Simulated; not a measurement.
# Au2SrSi2, PBE: a self-consistent calculation at fixed positions

Program: an electronic-structure code (development build), plane waves with its own PAW datasets. The cell matches entry 7209413 of the Crystallography Open Database, at 1.019 times its volume per atom.

## Input

Lengths are in Å, energies in eV and positions fractional. Keys for the starting density, mixing and convergence are left out.

```yaml
crystal:
  lattice:
    - [0.0, 4.397983, 0.0]
    - [4.397983, 0.0, 0.0]
    - [2.198991, 2.198991, -5.102465]
  atoms:
    - { symbol: Au, position: [0.75, 0.25, 0.5] }
    - { symbol: Au, position: [0.25, 0.75, 0.5] }
    - { symbol: Sr, position: [0.0, 0.0, 0.0] }
    - { symbol: Si, position: [0.363, 0.363, 0.274] }
    - { symbol: Si, position: [0.637, 0.637, 0.726] }
kpoints:
  mp_grid: { grid: [5, 5, 4], shift: [0.0, 0.0, 0.0] }
magnetization:
  spin_polarized: false
scf:
  occupations: { method: fermi_dirac }
  lower_state_search: "off"
hamiltonian:
  pseudopotentials: { kind: paw }
  xc: pbe
basis:
  ecutwfc: 420
```

## Result

- Free energy: -31116.5009 eV per cell, -6223.3002 eV per atom (its zero depends on the PAW datasets)
- Energy extrapolated to zero smearing: -31116.4628 eV per cell
- Valence electrons: 56
- k-points at the start of the run: 33
- Spin: not polarised

Electrons near each atom are the smooth valence density's integral over a sphere (radii in Å: Au 1.40, Sr 1.40, Si 1.40). The spheres may overlap, only waves up to 11 Å⁻¹ are summed, and the values aren't ionic charges.

| Atom | Electrons |
|---|---|
| Au 1 | 18.12 |
| Au 2 | 18.12 |
| Sr 3 | 8.08 |
| Si 4 | 3.52 |
| Si 5 | 3.52 |

Long-wave Fourier components of the smooth valence density, as its integral over the cell times exp(-iG·r), in electrons:

| h k l | d, Å | Re | Im |
|---|---|---|---|
| 0 0 1 | 5.103 | -25.2 | 0.00 |
| 0 1 0 | 4.039 | 3.61 | 0.00 |
| 0 1 1 | 4.039 | 3.61 | 0.00 |
| 1 0 0 | 4.039 | 3.61 | 0.00 |
| 1 0 1 | 4.039 | 3.61 | 0.00 |
| 1 1 1 | 3.110 | -17.0 | 0.00 |
| 1 -1 0 | 3.110 | -17.0 | 0.00 |
| 0 1 2 | 2.691 | 5.19 | 0.00 |
| 1 0 2 | 2.691 | 5.19 | 0.00 |
| 0 1 -1 | 2.691 | 5.19 | 0.00 |
| 1 0 -1 | 2.691 | 5.19 | 0.00 |
| 1 1 2 | 2.655 | 24.4 | 0.00 |
| 1 1 0 | 2.655 | 24.5 | 0.00 |
| 1 -1 1 | 2.655 | 24.4 | 0.00 |

This state isn't known to be the ground state.
